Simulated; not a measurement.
# B3CeAl2, PBE: a self-consistent calculation at fixed positions

Program: an electronic-structure code (development build), plane waves with its own PAW datasets. The cell is a known structure type with other elements put in, then strained and with its atoms displaced. It was generated, and needn't be a real material.

## Input

Lengths are in Å, energies in eV and positions fractional. Keys for the starting density, mixing and convergence are left out.

```yaml
crystal:
  lattice:
    - [5.139527, 0.050312, 0.134886]
    - [-2.526192, 4.486256, -0.03902]
    - [0.095443, 0.023223, 3.644075]
  atoms:
    - { symbol: B, position: [0.5004, 0.997565, 0.507675] }
    - { symbol: B, position: [0.523577, 0.50927, 0.469607] }
    - { symbol: B, position: [0.993331, 0.517684, 0.506207] }
    - { symbol: Ce, position: [0.989489, 0.962467, 0.985118] }
    - { symbol: Al, position: [0.306465, 0.666059, 0.000347] }
    - { symbol: Al, position: [0.666701, 0.321485, 0.971] }
kpoints:
  mp_grid: { grid: [4, 4, 5], shift: [0.5, 0.0, 0.5] }
magnetization:
  spin_polarized: false
scf:
  occupations: { method: fermi_dirac, width: 0.0146 }
  lower_state_search: "off"
hamiltonian:
  pseudopotentials: { kind: paw }
  xc: pbe
basis:
  ecutwfc: 420
```

## Result

- Free energy: -8115.4213 eV per cell, -1352.5702 eV per atom (its zero depends on the PAW datasets)
- Energy extrapolated to zero smearing: -8115.4200 eV per cell
- Valence electrons: 27
- k-points at the start of the run: 40
- Spin: not polarised

Electrons near each atom are the smooth valence density's integral over a sphere (radii in Å: B 1.15, Ce 1.40, Al 1.40). The spheres may overlap, only waves up to 11 Å⁻¹ are summed, and the values aren't ionic charges.

| Atom | Electrons |
|---|---|
| B 1 | 2.52 |
| B 2 | 2.47 |
| B 3 | 2.58 |
| Ce 4 | 9.47 |
| Al 5 | 2.43 |
| Al 6 | 2.49 |

Long-wave Fourier components of the smooth valence density, as its integral over the cell times exp(-iG·r), in electrons:

| h k l | d, Å | Re | Im |
|---|---|---|---|
| 0 1 0 | 4.511 | 3.87 | 2.18 |
| 1 0 0 | 4.498 | 4.23 | 0.81 |
| 1 -1 0 | 4.426 | 3.52 | -1.87 |
| 0 0 1 | 3.640 | 2.71 | 0.58 |
| 1 0 1 | 2.904 | 5.07 | 0.62 |
| 1 -1 1 | 2.867 | 5.03 | -0.55 |
| 0 1 1 | 2.849 | 4.84 | 1.40 |
| 0 1 -1 | 2.816 | 4.74 | 0.19 |
| 1 0 -1 | 2.761 | 4.74 | -0.51 |
| 1 -1 -1 | 2.759 | 4.44 | -0.44 |
| 1 1 0 | 2.616 | 2.60 | 0.99 |
| 1 -2 0 | 2.574 | 2.28 | -0.99 |
| 2 -1 0 | 2.567 | 2.61 | -0.26 |
| 0 2 0 | 2.255 | 4.19 | 0.84 |

This state isn't known to be the ground state.
